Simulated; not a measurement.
# AsSc, PBE: a self-consistent calculation at fixed positions

Program: an electronic-structure code (development build), plane waves with its own PAW datasets. The cell matches entry 9008711 of the Crystallography Open Database, at 0.986 times its volume per atom.

## Input

Lengths are in Å, energies in eV and positions fractional. Keys for the starting density, mixing and convergence are left out.

```yaml
crystal:
  lattice:
    - [0.0, 2.731028, 2.731028]
    - [2.731028, 0.0, 2.731028]
    - [2.731028, 2.731028, 0.0]
  atoms:
    - { symbol: As, position: [0.5, 0.5, 0.5] }
    - { symbol: Sc, position: [0.0, 0.0, 0.0] }
kpoints:
  mp_grid: { grid: [6, 6, 6], shift: [0.0, 0.0, 0.0] }
magnetization:
  spin_polarized: false
scf:
  occupations: { method: fermi_dirac }
  lower_state_search: "off"
hamiltonian:
  pseudopotentials: { kind: paw }
  xc: pbe
basis:
  ecutwfc: 420
```

## Result

- Free energy: -6994.7082 eV per cell, -3497.3541 eV per atom (its zero depends on the PAW datasets)
- Energy extrapolated to zero smearing: -6994.7019 eV per cell
- Valence electrons: 26
- k-points at the start of the run: 16
- Spin: not polarised

Electrons near each atom are the smooth valence density's integral over a sphere (radii in Å: As 1.40, Sc 1.40). The spheres may overlap, only waves up to 11 Å⁻¹ are summed, and the values aren't ionic charges.

| Atom | Electrons |
|---|---|
| As 1 | 14.31 |
| Sc 2 | 9.56 |

Long-wave Fourier components of the smooth valence density, as its integral over the cell times exp(-iG·r), in electrons:

| h k l | d, Å | Re | Im |
|---|---|---|---|
| 0 1 0 | 3.154 | -3.90 | 0.00 |
| 1 0 0 | 3.154 | -3.90 | 0.00 |
| 0 0 1 | 3.154 | -3.90 | 0.00 |
| 1 1 1 | 3.154 | -3.90 | 0.00 |
| 0 1 1 | 2.731 | 15.2 | 0.00 |
| 1 0 1 | 2.731 | 15.2 | 0.00 |
| 1 1 0 | 2.731 | 15.2 | 0.00 |
| 1 -1 0 | 1.931 | 10.7 | 0.00 |
| 0 1 -1 | 1.931 | 10.7 | 0.00 |
| 1 0 -1 | 1.931 | 10.7 | 0.00 |
| 1 2 1 | 1.931 | 10.7 | 0.00 |
| 2 1 1 | 1.931 | 10.7 | 0.00 |
| 1 1 2 | 1.931 | 10.7 | 0.00 |
| 1 -1 1 | 1.647 | -2.71 | 0.00 |

This state isn't known to be the ground state.
